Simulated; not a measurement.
# Tl2Ti2P2S10, r2SCAN: a self-consistent calculation at fixed positions

Program: an electronic-structure code (development build), plane waves with its own PAW datasets. The cell is strained, with displaced atoms. It was generated, and needn't be a real material.

## Input

Lengths are in Å, energies in eV and positions fractional. Keys for the starting density, mixing and convergence are left out.

```yaml
crystal:
  lattice:
    - [6.391841, 0.143487, -0.184385]
    - [-0.080732, 7.049568, 0.136621]
    - [-1.540409, -2.438973, 8.587234]
  atoms:
    - { symbol: Tl, position: [0.246903, 0.330637, 0.555982] }
    - { symbol: Tl, position: [0.72099, 0.652465, 0.422181] }
    - { symbol: Ti, position: [0.512053, 0.264277, 0.989221] }
    - { symbol: Ti, position: [0.488073, 0.76231, 0.010667] }
    - { symbol: P, position: [0.707183, 0.068911, 0.260327] }
    - { symbol: P, position: [0.274139, 0.926834, 0.715729] }
    - { symbol: S, position: [0.370489, 0.057092, 0.168636] }
    - { symbol: S, position: [0.606114, 0.905942, 0.837256] }
    - { symbol: S, position: [0.343287, 0.543375, 0.117549] }
    - { symbol: S, position: [0.654805, 0.466138, 0.857258] }
    - { symbol: S, position: [0.806901, 0.284849, 0.132931] }
    - { symbol: S, position: [0.168161, 0.688426, 0.826079] }
    - { symbol: S, position: [0.146646, 0.172353, 0.834155] }
    - { symbol: S, position: [0.854159, 0.841688, 0.166048] }
    - { symbol: S, position: [0.791223, 0.180375, 0.511725] }
    - { symbol: S, position: [0.187233, 0.843098, 0.505492] }
kpoints:
  mp_grid: { grid: [3, 3, 2], shift: [0.5, 0.0, 0.5] }
magnetization:
  spin_polarized: false
scf:
  occupations: { method: methfessel_paxton, width: 0.1687 }
  lower_state_search: "off"
hamiltonian:
  pseudopotentials: { kind: paw }
  xc: r2scan
basis:
  ecutwfc: 500
```

## Result

- Free energy: -38512.4608 eV per cell, -2407.0288 eV per atom (its zero depends on the PAW datasets)
- Energy extrapolated to zero smearing: -38512.4608 eV per cell
- Valence electrons: 120
- k-points at the start of the run: 9
- Spin: not polarised

Electrons near each atom are the smooth valence density's integral over a sphere (radii in Å: Tl 1.40, Ti 1.40, P 1.39, S 1.32). The spheres may overlap, only waves up to 11 Å⁻¹ are summed, and the values aren't ionic charges.

| Atom | Electrons |
|---|---|
| Tl 1 | 11.14 |
| Tl 2 | 11.12 |
| Ti 3 | 11.30 |
| Ti 4 | 11.21 |
| P 5 | 5.27 |
| P 6 | 5.57 |
| S 7 | 5.41 |
| S 8 | 5.43 |
| S 9 | 5.36 |
| S 10 | 5.26 |
| S 11 | 5.53 |
| S 12 | 5.32 |
| S 13 | 5.45 |
| S 14 | 5.56 |
| S 15 | 5.24 |
| S 16 | 5.67 |

Long-wave Fourier components of the smooth valence density, as its integral over the cell times exp(-iG·r), in electrons:

| h k l | d, Å | Re | Im |
|---|---|---|---|
| 0 0 1 | 8.583 | 13.0 | 0.43 |
| 0 1 0 | 6.823 | 1.25 | -0.07 |
| 1 0 0 | 6.257 | -23.5 | -0.34 |
| 0 1 -1 | 6.149 | -0.12 | 2.05 |
| 1 0 -1 | 5.643 | -40.7 | -0.23 |
| 0 1 1 | 4.786 | 6.27 | -0.12 |
| 1 -1 0 | 4.712 | 6.40 | 0.38 |
| 1 1 -1 | 4.650 | 4.96 | 1.13 |
| 1 0 1 | 4.621 | -6.28 | 2.95 |
| 1 1 0 | 4.517 | -2.28 | -2.88 |
| 0 0 2 | 4.292 | 21.7 | -0.61 |
| 1 -1 1 | 4.162 | -8.91 | -0.07 |
| 0 1 -2 | 4.132 | -0.43 | -0.28 |
| 1 -1 -1 | 4.100 | -11.4 | 2.08 |

This state isn't known to be the ground state.
